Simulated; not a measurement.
# La2Ga2N2, a composed functional: a self-consistent calculation at fixed positions

Program: an electronic-structure code (development build), plane waves with its own PAW datasets. The cell is a known structure type with other elements put in, then strained and with its atoms displaced. It was generated, and needn't be a real material.

## Input

Lengths are in Å, energies in eV and positions fractional. Keys for the starting density, mixing and convergence are left out.

```yaml
crystal:
  lattice:
    - [4.123189, -0.02519, -0.021765]
    - [2.103146, -6.866999, 0.103987]
    - [0.020188, 0.064594, -3.786092]
  atoms:
    - { symbol: La, position: [0.209836, 0.694303, 0.732798] }
    - { symbol: La, position: [0.903765, 0.258784, 0.230937] }
    - { symbol: Ga, position: [0.474036, 0.073376, 0.760479] }
    - { symbol: Ga, position: [0.547886, 0.908273, 0.240895] }
    - { symbol: "N", position: [0.321288, 0.321695, 0.79515] }
    - { symbol: "N", position: [0.701358, 0.651104, 0.243464] }
kpoints:
  mp_grid: { grid: [5, 3, 5], shift: [0.5, 0.5, 0.0] }
magnetization:
  spin_polarized: false
scf:
  occupations: { method: fermi_dirac }
  lower_state_search: "off"
hamiltonian:
  pseudopotentials: { kind: paw }
  xc: { exchange: { b88: 0.21, rpw86: 0.79 }, correlation: pbesol }
basis:
  ecutwfc: 420
```

## Result

- Free energy: -21032.4587 eV per cell, -3505.4098 eV per atom (its zero depends on the PAW datasets)
- Energy extrapolated to zero smearing: -21032.4320 eV per cell
- Valence electrons: 58
- k-points at the start of the run: 38
- Spin: not polarised

Electrons near each atom are the smooth valence density's integral over a sphere (radii in Å: La 1.40, Ga 1.40, N 1.02). The spheres may overlap, only waves up to 11 Å⁻¹ are summed, and the values aren't ionic charges.

| Atom | Electrons |
|---|---|
| La 1 | 8.21 |
| La 2 | 8.29 |
| Ga 3 | 13.35 |
| Ga 4 | 13.18 |
| N 5 | 4.95 |
| N 6 | 4.87 |

Long-wave Fourier components of the smooth valence density, as its integral over the cell times exp(-iG·r), in electrons:

| h k l | d, Å | Re | Im |
|---|---|---|---|
| 0 1 0 | 6.851 | 12.5 | 0.28 |
| 1 1 0 | 3.962 | -17.0 | -1.58 |
| 1 0 0 | 3.934 | -16.8 | -0.77 |
| 0 0 1 | 3.784 | 2.66 | -0.17 |
| 0 2 0 | 3.425 | -2.08 | -2.08 |
| 0 1 -1 | 3.361 | -6.00 | -1.69 |
| 0 1 1 | 3.266 | 7.32 | -2.00 |
| 1 2 0 | 3.079 | -12.8 | 0.57 |
| 1 -1 0 | 3.042 | -13.0 | 4.24 |
| 1 0 1 | 2.755 | 14.0 | -2.66 |
| 1 1 1 | 2.737 | -16.5 | 1.16 |
| 1 1 -1 | 2.736 | 12.9 | -0.99 |
| 1 0 -1 | 2.700 | -16.0 | 2.43 |
| 0 2 -1 | 2.584 | -11.3 | -0.66 |

This state isn't known to be the ground state.
